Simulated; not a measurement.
# Zr4As3K, a composed functional: a self-consistent calculation at fixed positions

Program: an electronic-structure code (development build), plane waves with its own PAW datasets. The cell is a known structure type with other elements put in, at an estimated volume. It was generated, and needn't be a real material.

## Input

Lengths are in Å, energies in eV and positions fractional. Keys for the starting density, mixing and convergence are left out.

```yaml
crystal:
  lattice:
    - [2.153291, 3.729604, 0.0]
    - [-2.153291, 3.729604, 0.0]
    - [0.0, -2.486403, 11.528781]
  atoms:
    - { symbol: Zr, position: [0.08918, 0.08918, 0.26754] }
    - { symbol: Zr, position: [0.91082, 0.91082, 0.73246] }
    - { symbol: Zr, position: [0.30141, 0.30141, 0.90423] }
    - { symbol: Zr, position: [0.69859, 0.69859, 0.09577] }
    - { symbol: As, position: [0.22775, 0.22775, 0.68325] }
    - { symbol: As, position: [0.77225, 0.77225, 0.31675] }
    - { symbol: As, position: [0.0, 0.0, 0.0] }
    - { symbol: K, position: [0.5, 0.5, 0.5] }
kpoints:
  mp_grid: { grid: [3, 3, 1], shift: [0, 0, 0] }
magnetization:
  spin_polarized: false
scf:
  occupations: { method: fermi_dirac }
hamiltonian:
  pseudopotentials: { kind: paw }
  xc:
    exchange: hjs_pbesol
    correlation: pbesol
    exx: { coeff: 0.221, omega: 0.289 }
basis:
  ecutwfc: 420
```

## Result

The hybrid ran on the mesh above. Its free energy and density were then corrected to a 5×5×2 mesh, by adding the change that a PBEsol run showed between the two meshes.

- Free energy: -32577.4519 eV per cell, -4072.1815 eV per atom (its zero depends on the PAW datasets)
- Valence electrons: 102
- k-points at the start of the run: 4
- Spin: not polarised

Electrons near each atom are the smooth valence density's integral over a sphere (radii in Å: Zr 1.40, As 1.40, K 1.40). The spheres may overlap, only waves up to 11 Å⁻¹ are summed, and the values aren't ionic charges.

| Atom | Electrons |
|---|---|
| Zr 1 | 10.21 |
| Zr 2 | 10.21 |
| Zr 3 | 10.17 |
| Zr 4 | 10.17 |
| As 5 | 14.58 |
| As 6 | 14.58 |
| As 7 | 14.44 |
| K 8 | 7.92 |

Long-wave Fourier components of the smooth valence density, as its integral over the cell times exp(-iG·r), in electrons:

| h k l | d, Å | Re | Im |
|---|---|---|---|
| 0 0 1 | 11.529 | 10.4 | 0.00 |
| 0 0 2 | 5.764 | -9.10 | 0.00 |
| 0 0 3 | 3.843 | 28.9 | 0.00 |
| 0 1 0 | 3.708 | 16.3 | 0.00 |
| 1 0 0 | 3.708 | 16.3 | 0.00 |
| 1 1 -1 | 3.708 | 16.3 | 0.00 |
| 0 1 -1 | 3.646 | -9.95 | 0.00 |
| 1 0 -1 | 3.646 | -9.95 | 0.00 |
| 1 1 0 | 3.646 | -9.95 | 0.00 |
| 0 1 1 | 3.425 | 30.6 | 0.00 |
| 1 0 1 | 3.425 | 30.6 | 0.00 |
| 1 1 -2 | 3.425 | 30.6 | 0.00 |
| 0 1 -2 | 3.283 | -6.26 | 0.00 |
| 1 0 -2 | 3.283 | -6.26 | 0.00 |

This state isn't known to be the ground state.
